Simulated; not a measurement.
# Ho2Ni2Sb2, PBEsol: a self-consistent calculation at fixed positions

Program: an electronic-structure code (development build), plane waves with its own PAW datasets. The cell is strained, with displaced atoms. It was generated, and needn't be a real material.

## Input

Lengths are in Å, energies in eV and positions fractional. Keys for the starting density, mixing and convergence are left out.

```yaml
crystal:
  lattice:
    - [-3.17716, -0.00418, 3.078753]
    - [3.197757, -0.034498, 3.099349]
    - [-0.030318, 6.19897, -0.038678]
  atoms:
    - { symbol: Ho, position: [0.00023, 0.046663, 0.526627] }
    - { symbol: Ho, position: [0.584856, 0.509308, 0.9946] }
    - { symbol: Ni, position: [0.075419, 0.552885, 0.195247] }
    - { symbol: Ni, position: [0.508526, 0.996616, 0.742833] }
    - { symbol: Sb, position: [0.972363, 0.973495, 0.993527] }
    - { symbol: Sb, position: [0.503131, 0.524149, 0.508351] }
kpoints:
  mp_grid: { grid: [4, 4, 3], shift: [0.0, 0.0, 0.0] }
magnetization:
  spin_polarized: false
scf:
  occupations: { method: fermi_dirac, width: 0.0312 }
  lower_state_search: "off"
hamiltonian:
  pseudopotentials: { kind: paw }
  xc: pbesol
basis:
  ecutwfc: 420
```

## Result

- Free energy: -46839.9053 eV per cell, -7806.6509 eV per atom (its zero depends on the PAW datasets)
- Energy extrapolated to zero smearing: -46839.7727 eV per cell
- Valence electrons: 108
- k-points at the start of the run: 26
- Spin: not polarised

Electrons near each atom are the smooth valence density's integral over a sphere (radii in Å: Ho 1.40, Ni 1.38, Sb 1.40). The spheres may overlap, only waves up to 11 Å⁻¹ are summed, and the values aren't ionic charges.

| Atom | Electrons |
|---|---|
| Ho 1 | 19.14 |
| Ho 2 | 19.32 |
| Ni 3 | 17.90 |
| Ni 4 | 17.94 |
| Sb 5 | 13.46 |
| Sb 6 | 13.29 |

Long-wave Fourier components of the smooth valence density, as its integral over the cell times exp(-iG·r), in electrons:

| h k l | d, Å | Re | Im |
|---|---|---|---|
| 0 0 1 | 6.198 | 5.18 | 5.91 |
| 0 1 0 | 4.451 | 0.12 | 5.28 |
| 1 0 0 | 4.422 | 0.42 | 4.38 |
| 0 1 -1 | 3.642 | -19.6 | -22.7 |
| 1 0 -1 | 3.604 | 4.78 | 32.1 |
| 1 0 1 | 3.596 | -10.1 | -18.1 |
| 0 1 1 | 3.589 | -9.99 | 36.6 |
| 1 -1 0 | 3.187 | 16.8 | 1.91 |
| 0 0 2 | 3.099 | 20.7 | -13.9 |
| 1 1 0 | 3.089 | 18.8 | 0.19 |
| 1 -1 1 | 2.846 | -4.27 | -7.68 |
| 1 -1 -1 | 2.824 | -4.69 | -12.5 |
| 1 1 -1 | 2.778 | -13.6 | 5.25 |
| 1 1 1 | 2.751 | 4.94 | 2.49 |

This state isn't known to be the ground state.
